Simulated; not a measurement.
# W10Se15Tl2, r2SCAN: a self-consistent calculation at fixed positions

Program: an electronic-structure code (development build), plane waves with its own PAW datasets. The cell is a crystal's, with a point defect. It was generated, and needn't be a real material.

## Input

Lengths are in Å, energies in eV and positions fractional. Keys for the starting density, mixing and convergence are left out.

```yaml
crystal:
  lattice:
    - [-0.089026, 7.609698, -0.098925]
    - [9.299049, -2.019023, 0.016473]
    - [2.160374, 3.89913, -8.847053]
  atoms:
    - { symbol: W, position: [0.320756, 0.303347, 0.492901] }
    - { symbol: W, position: [0.865251, 0.30955, 0.486688] }
    - { symbol: W, position: [0.23212, 0.722556, 0.480869] }
    - { symbol: W, position: [0.689104, 0.703363, 0.490598] }
    - { symbol: W, position: [0.482757, 0.577952, 0.856645] }
    - { symbol: W, position: [0.982075, 0.568765, 0.843447] }
    - { symbol: W, position: [0.044468, 0.409396, 0.152369] }
    - { symbol: W, position: [0.544816, 0.400008, 0.14155] }
    - { symbol: Se, position: [0.317578, 0.333463, 0.000518] }
    - { symbol: Se, position: [0.795357, 0.305159, 0.01112] }
    - { symbol: Se, position: [0.186025, 0.687882, 0.996363] }
    - { symbol: Se, position: [0.628275, 0.678594, 0.997688] }
    - { symbol: Se, position: [0.116141, 0.855791, 0.683417] }
    - { symbol: Se, position: [0.597143, 0.868918, 0.67991] }
    - { symbol: Se, position: [0.385552, 0.161602, 0.310711] }
    - { symbol: Se, position: [0.88827, 0.112144, 0.322325] }
    - { symbol: W, position: [0.027131, 0.988276, 0.484314] }
    - { symbol: W, position: [0.503373, 0.009529, 0.47088] }
    - { symbol: Se, position: [0.297364, 0.531092, 0.655653] }
    - { symbol: Se, position: [0.801141, 0.519231, 0.66401] }
    - { symbol: Se, position: [0.216051, 0.49126, 0.345827] }
    - { symbol: Se, position: [0.687248, 0.504924, 0.335976] }
    - { symbol: Se, position: [0.453103, 0.193302, 0.715744] }
    - { symbol: Se, position: [0.952848, 0.167886, 0.672493] }
    - { symbol: Se, position: [0.064494, 0.838937, 0.273977] }
    - { symbol: Tl, position: [0.004316, 0.000718, 0.008434] }
    - { symbol: Tl, position: [0.484923, 0.004619, 0.01635] }
kpoints:
  mp_grid: { grid: [3, 2, 2], shift: [0.0, 0.0, 0.5] }
magnetization:
  spin_polarized: false
scf:
  occupations: { method: fermi_dirac, width: 0.0884 }
  lower_state_search: "off"
hamiltonian:
  pseudopotentials: { kind: paw }
  xc: r2scan
basis:
  ecutwfc: 500
```

## Result

- Free energy: -209055.5629 eV per cell, -7742.7986 eV per atom (its zero depends on the PAW datasets)
- Energy extrapolated to zero smearing: -209055.3157 eV per cell
- Valence electrons: 406
- k-points at the start of the run: 6
- Spin: not polarised

Electrons near each atom are the smooth valence density's integral over a sphere (radii in Å: W 1.40, Se 1.40, Tl 1.40). The spheres may overlap, only waves up to 11 Å⁻¹ are summed, and the values aren't ionic charges.

| Atom | Electrons |
|---|---|
| W 1 | 12.35 |
| W 2 | 12.21 |
| W 3 | 12.13 |
| W 4 | 12.14 |
| W 5 | 12.55 |
| W 6 | 12.23 |
| W 7 | 12.26 |
| W 8 | 12.57 |
| Se 9 | 15.50 |
| Se 10 | 15.34 |
| Se 11 | 15.09 |
| Se 12 | 15.26 |
| Se 13 | 15.22 |
| Se 14 | 15.06 |
| Se 15 | 15.63 |
| Se 16 | 15.24 |
| W 17 | 12.30 |
| W 18 | 12.11 |
| Se 19 | 15.24 |
| Se 20 | 15.13 |
| Se 21 | 15.22 |
| Se 22 | 15.11 |
| Se 23 | 14.88 |
| Se 24 | 15.19 |
| Se 25 | 15.07 |
| Tl 26 | 11.14 |
| Tl 27 | 11.15 |

Long-wave Fourier components of the smooth valence density, as its integral over the cell times exp(-iG·r), in electrons:

| h k l | d, Å | Re | Im |
|---|---|---|---|
| 0 1 0 | 8.993 | -35.0 | -11.9 |
| 0 0 1 | 8.793 | -31.9 | 3.57 |
| 0 1 1 | 7.233 | -55.5 | -0.23 |
| 1 0 1 | 7.012 | -16.8 | -9.23 |
| 1 0 0 | 6.639 | 3.47 | -16.1 |
| 1 -1 0 | 6.337 | 7.22 | -8.84 |
| 1 -1 1 | 5.900 | -16.1 | -10.7 |
| 0 1 -1 | 5.636 | 0.82 | 2.72 |
| 1 1 1 | 5.222 | 12.9 | -8.02 |
| 1 0 2 | 4.775 | -8.37 | -2.97 |
| 1 1 0 | 4.704 | 21.6 | 5.74 |
| 1 -1 -1 | 4.616 | 7.53 | 5.45 |
| 0 2 0 | 4.497 | 11.6 | -7.52 |
| 0 2 1 | 4.471 | 11.4 | -2.96 |

This state isn't known to be the ground state.
